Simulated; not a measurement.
# In2, revPBE: a self-consistent calculation at fixed positions

Program: an electronic-structure code (development build), plane waves with its own PAW datasets. The system is an isolated atom, molecule or cluster in a periodic box.

## Input

Lengths are in Å, energies in eV and positions fractional. Keys for the starting density, mixing and convergence are left out.

```yaml
crystal:
  lattice:
    - [11.21772, 0.0, 0.0]
    - [0.0, 10.412235, 0.0]
    - [0.0, 0.0, 8.830952]
  atoms:
    - { symbol: In, position: [0.497596, 0.247651, 0.35653] }
    - { symbol: In, position: [0.653218, 0.437943, 0.378341] }
kpoints:
  mp_grid: { grid: [1, 1, 1], shift: [0.0, 0.0, 0.0] }
magnetization:
  spin_polarized: false
scf:
  occupations: { method: fermi_dirac }
  lower_state_search: "off"
hamiltonian:
  pseudopotentials: { kind: paw }
  xc: revpbe
basis:
  ecutwfc: 420
```

## Result

- Free energy: -11204.5268 eV per cell, -5602.2634 eV per atom (its zero depends on the PAW datasets)
- Energy extrapolated to zero smearing: -11204.3411 eV per cell
- Valence electrons: 26
- k-points at the start of the run: 1
- Spin: not polarised

Electrons near each atom are the smooth valence density's integral over a sphere (radii in Å: In 1.40). The spheres may overlap, only waves up to 11 Å⁻¹ are summed, and the values aren't ionic charges.

| Atom | Electrons |
|---|---|
| In 1 | 11.35 |
| In 2 | 11.35 |

Long-wave Fourier components of the smooth valence density, as its integral over the cell times exp(-iG·r), in electrons:

| h k l | d, Å | Re | Im |
|---|---|---|---|
| 1 0 0 | 11.218 | -19.4 | 9.96 |
| 0 1 0 | 10.412 | -11.2 | -16.9 |
| 0 0 1 | 8.831 | -16.1 | -17.7 |
| 1 1 0 | 7.631 | 9.54 | 5.39 |
| 1 -1 0 | 7.631 | 2.53 | -23.1 |
| 1 0 1 | 6.939 | 18.2 | 6.83 |
| 1 0 -1 | 6.939 | 5.45 | -20.2 |
| 0 1 1 | 6.735 | -4.42 | 17.3 |
| 0 1 -1 | 6.735 | 19.4 | 3.03 |
| 1 1 1 | 5.774 | -1.97 | -8.63 |
| 1 1 -1 | 5.774 | -10.9 | 3.60 |
| 1 -1 1 | 5.774 | -17.6 | 12.8 |
| 1 -1 -1 | 5.774 | 14.2 | 16.0 |
| 2 0 0 | 5.609 | 7.04 | -9.80 |

This state isn't known to be the ground state.
